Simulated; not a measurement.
# O4C4H2Li2, PBE: a self-consistent calculation at fixed positions

Program: an electronic-structure code (development build), plane waves with its own PAW datasets. The cell is strained, with displaced atoms. It was generated, and needn't be a real material.

## Input

Lengths are in Å, energies in eV and positions fractional. Keys for the starting density, mixing and convergence are left out.

```yaml
crystal:
  lattice:
    - [3.30127, -0.037091, -0.015991]
    - [0.902956, 4.798091, 0.064303]
    - [0.382531, 1.745514, 7.23623]
  atoms:
    - { symbol: O, position: [0.90098, 0.815582, 0.72239] }
    - { symbol: O, position: [0.101642, 0.184521, 0.279577] }
    - { symbol: O, position: [0.593973, 0.270906, 0.64769] }
    - { symbol: O, position: [0.404305, 0.732332, 0.357519] }
    - { symbol: C, position: [0.801407, 0.062102, 0.751951] }
    - { symbol: C, position: [0.206592, 0.940919, 0.245351] }
    - { symbol: C, position: [0.923331, 0.109252, 0.931751] }
    - { symbol: C, position: [0.081244, 0.895171, 0.070729] }
    - { symbol: H, position: [0.862994, 0.317593, 0.948217] }
    - { symbol: H, position: [0.135231, 0.678465, 0.053603] }
    - { symbol: Li, position: [0.450546, 0.677153, 0.622839] }
    - { symbol: Li, position: [0.547175, 0.318383, 0.37783] }
kpoints:
  mp_grid: { grid: [6, 4, 3], shift: [0.5, 0.0, 0.0] }
magnetization:
  spin_polarized: false
scf:
  occupations: { method: fermi_dirac }
  lower_state_search: "off"
hamiltonian:
  pseudopotentials: { kind: paw }
  xc: pbe
basis:
  ecutwfc: 420
```

## Result

- Free energy: -3717.2271 eV per cell, -309.7689 eV per atom (its zero depends on the PAW datasets)
- Energy extrapolated to zero smearing: -3717.2271 eV per cell
- Valence electrons: 48
- k-points at the start of the run: 36
- Spin: not polarised

Electrons near each atom are the smooth valence density's integral over a sphere (radii in Å: O 0.95, C 1.06, H 0.66, Li 1.40). The spheres may overlap, only waves up to 11 Å⁻¹ are summed, and the values aren't ionic charges.

| Atom | Electrons |
|---|---|
| O 1 | 5.99 |
| O 2 | 5.99 |
| O 3 | 6.04 |
| O 4 | 6.02 |
| C 5 | 5.76 |
| C 6 | 5.74 |
| C 7 | 4.74 |
| C 8 | 4.74 |
| H 9 | 0.94 |
| H 10 | 0.88 |
| Li 11 | 3.56 |
| Li 12 | 3.49 |

Long-wave Fourier components of the smooth valence density, as its integral over the cell times exp(-iG·r), in electrons:

| h k l | d, Å | Re | Im |
|---|---|---|---|
| 0 0 1 | 7.212 | -4.45 | 0.07 |
| 0 1 0 | 4.657 | 10.8 | -0.14 |
| 0 1 1 | 4.449 | 5.49 | -0.33 |
| 0 0 2 | 3.606 | -11.8 | 0.05 |
| 0 1 -1 | 3.532 | 4.81 | 0.06 |
| 0 1 2 | 3.272 | -4.44 | 0.24 |
| 1 0 0 | 3.251 | 2.85 | -0.23 |
| 1 0 1 | 2.964 | -3.14 | 0.11 |
| 1 0 -1 | 2.964 | 24.0 | 0.05 |
| 1 1 0 | 2.905 | 14.0 | -0.18 |
| 1 1 1 | 2.853 | -14.4 | 0.23 |
| 1 1 -1 | 2.561 | 12.2 | -0.28 |
| 0 1 -2 | 2.560 | -4.78 | 0.12 |
| 1 -1 0 | 2.477 | 3.83 | -0.10 |

This state isn't known to be the ground state.
